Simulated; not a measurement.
# Mo2Zr2O8, a composed functional: a self-consistent calculation at fixed positions

Program: an electronic-structure code (development build), plane waves with its own PAW datasets. The cell is a known structure type with other elements put in, at an estimated volume. It was generated, and needn't be a real material.

## Input

Lengths are in Å, energies in eV and positions fractional. Keys for the starting density, mixing and convergence are left out.

```yaml
crystal:
  lattice:
    - [4.88280514, 0.0, 0.0]
    - [0.0, 5.9583253, 0.0]
    - [-0.04683899, 0.0, 5.15095152]
  atoms:
    - { symbol: Mo, position: [0.0, 0.185, 0.25] }
    - { symbol: Mo, position: [0.0, 0.815, 0.75] }
    - { symbol: Zr, position: [0.5, 0.67338, 0.25] }
    - { symbol: Zr, position: [0.5, 0.32662, 0.75] }
    - { symbol: O, position: [0.2179, 0.8928, 0.0646] }
    - { symbol: O, position: [0.7821, 0.8928, 0.4354] }
    - { symbol: O, position: [0.7821, 0.1072, 0.9354] }
    - { symbol: O, position: [0.2179, 0.1072, 0.5646] }
    - { symbol: O, position: [0.2551, 0.3772, 0.1021] }
    - { symbol: O, position: [0.7449, 0.3772, 0.3979] }
    - { symbol: O, position: [0.7449, 0.6228, 0.8979] }
    - { symbol: O, position: [0.2551, 0.6228, 0.6021] }
kpoints:
  mp_grid: { grid: [4, 3, 4], shift: [0.0, 0.0, 0.0] }
magnetization:
  spin_polarized: false
scf:
  occupations: { method: cold, width: 0.2713 }
  lower_state_search: "off"
hamiltonian:
  pseudopotentials: { kind: paw }
  xc:
    exchange: { pbe: { weight: 1.0, kappa: 1.227, mu: 0.2482 } }
    correlation: lda
basis:
  ecutwfc: 420
```

## Result

- Free energy: -23201.2617 eV per cell, -1933.4385 eV per atom (its zero depends on the PAW datasets)
- Energy extrapolated to zero smearing: -23201.2222 eV per cell
- Valence electrons: 100
- k-points at the start of the run: 20
- Spin: not polarised

Electrons near each atom are the smooth valence density's integral over a sphere (radii in Å: Mo 1.40, Zr 1.40, O 0.95). The spheres may overlap, only waves up to 11 Å⁻¹ are summed, and the values aren't ionic charges.

| Atom | Electrons |
|---|---|
| Mo 1 | 13.31 |
| Mo 2 | 13.31 |
| Zr 3 | 10.08 |
| Zr 4 | 10.08 |
| O 5 | 5.78 |
| O 6 | 5.78 |
| O 7 | 5.78 |
| O 8 | 5.78 |
| O 9 | 5.83 |
| O 10 | 5.83 |
| O 11 | 5.83 |
| O 12 | 5.83 |

Long-wave Fourier components of the smooth valence density, as its integral over the cell times exp(-iG·r), in electrons:

| h k l | d, Å | Re | Im |
|---|---|---|---|
| 0 1 0 | 5.958 | 1.88 | 0.00 |
| 1 0 0 | 4.883 | 7.75 | 0.00 |
| 0 1 1 | 3.897 | -7.53 | 0.00 |
| 0 1 -1 | 3.897 | 7.53 | 0.00 |
| 1 1 0 | 3.777 | 17.6 | 0.00 |
| 1 -1 0 | 3.777 | 17.6 | 0.00 |
| 1 1 -1 | 3.056 | 23.7 | 0.00 |
| 1 -1 -1 | 3.056 | -23.7 | 0.00 |
| 1 1 1 | 3.035 | -23.3 | 0.00 |
| 1 -1 1 | 3.035 | 23.3 | 0.00 |
| 0 2 0 | 2.979 | -12.6 | 0.00 |
| 0 2 1 | 2.579 | -1.46 | 0.00 |
| 0 2 -1 | 2.579 | 1.46 | 0.00 |
| 0 0 2 | 2.575 | -6.83 | 0.00 |

This state isn't known to be the ground state.
